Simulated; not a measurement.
# NTb3In, r2SCAN: a self-consistent calculation at fixed positions

Program: an electronic-structure code (development build), plane waves with its own PAW datasets. The cell is a known structure type with other elements put in, at an estimated volume. It was generated, and needn't be a real material.

## Input

Lengths are in Å, energies in eV and positions fractional. Keys for the starting density, mixing and convergence are left out.

```yaml
crystal:
  lattice:
    - [4.802503, 0.0, 0.0]
    - [0.0, 4.802503, 0.0]
    - [0.0, 0.0, 4.802503]
  atoms:
    - { symbol: "N", position: [0.5, 0.5, 0.5] }
    - { symbol: Tb, position: [0.5, 0.5, 0.0], spin: 6.0 }
    - { symbol: Tb, position: [0.0, 0.5, 0.5], spin: 6.0 }
    - { symbol: Tb, position: [0.5, 0.0, 0.5], spin: 6.0 }
    - { symbol: In, position: [0.0, 0.0, 0.0] }
kpoints:
  mp_grid: { grid: [4, 4, 4], shift: [0.5, 0.5, 0.5] }
magnetization:
  spin_polarized: true
scf:
  occupations: { method: methfessel_paxton, width: 0.0124 }
hamiltonian:
  pseudopotentials: { kind: paw }
  xc: r2scan
basis:
  ecutwfc: 500
```

## Result

- Free energy: -35873.0973 eV per cell, -7174.6195 eV per atom (its zero depends on the PAW datasets)
- Energy extrapolated to zero smearing: -35873.0973 eV per cell
- Valence electrons: 75
- k-points at the start of the run: 32 (the crystal's symmetry wasn't imposed)
- Spin: collinear
- Total spin moment of the cell: about 19.0 μB

Electrons near each atom are the smooth valence density's integral over a sphere (radii in Å: N 1.02, Tb 1.40, In 1.40). The spheres may overlap, only waves up to 11 Å⁻¹ are summed, and the values aren't ionic charges. The spin moments are the program's own, from other spheres that don't overlap.

| Atom | Electrons | Spin moment, μB |
|---|---|---|
| N 1 | 4.93 | -0.10 |
| Tb 2 | 16.81 | 6.03 |
| Tb 3 | 16.81 | 6.03 |
| Tb 4 | 16.81 | 6.03 |
| In 5 | 11.59 | -0.16 |

Long-wave Fourier components of the smooth valence density, as its integral over the cell times exp(-iG·r), in electrons:

| h k l | d, Å | Re | Im |
|---|---|---|---|
| 0 0 1 | 4.803 | -9.11 | 0.00 |
| 0 1 0 | 4.803 | -9.11 | 0.00 |
| 1 0 0 | 4.803 | -9.11 | 0.00 |
| 0 1 1 | 3.396 | -0.30 | 0.00 |
| 0 1 -1 | 3.396 | -0.30 | 0.00 |
| 1 0 1 | 3.396 | -0.30 | 0.00 |
| 1 0 -1 | 3.396 | -0.30 | 0.00 |
| 1 1 0 | 3.396 | -0.30 | 0.00 |
| 1 -1 0 | 3.396 | -0.30 | 0.00 |
| 1 1 1 | 2.773 | 36.0 | 0.00 |
| 1 1 -1 | 2.773 | 36.0 | 0.00 |
| 1 -1 1 | 2.773 | 36.0 | 0.00 |
| 1 -1 -1 | 2.773 | 36.0 | 0.00 |
| 0 0 2 | 2.401 | 37.1 | 0.00 |

This state isn't known to be the ground state. An open f shell has many self-consistent states, and a run often ends in a higher one.
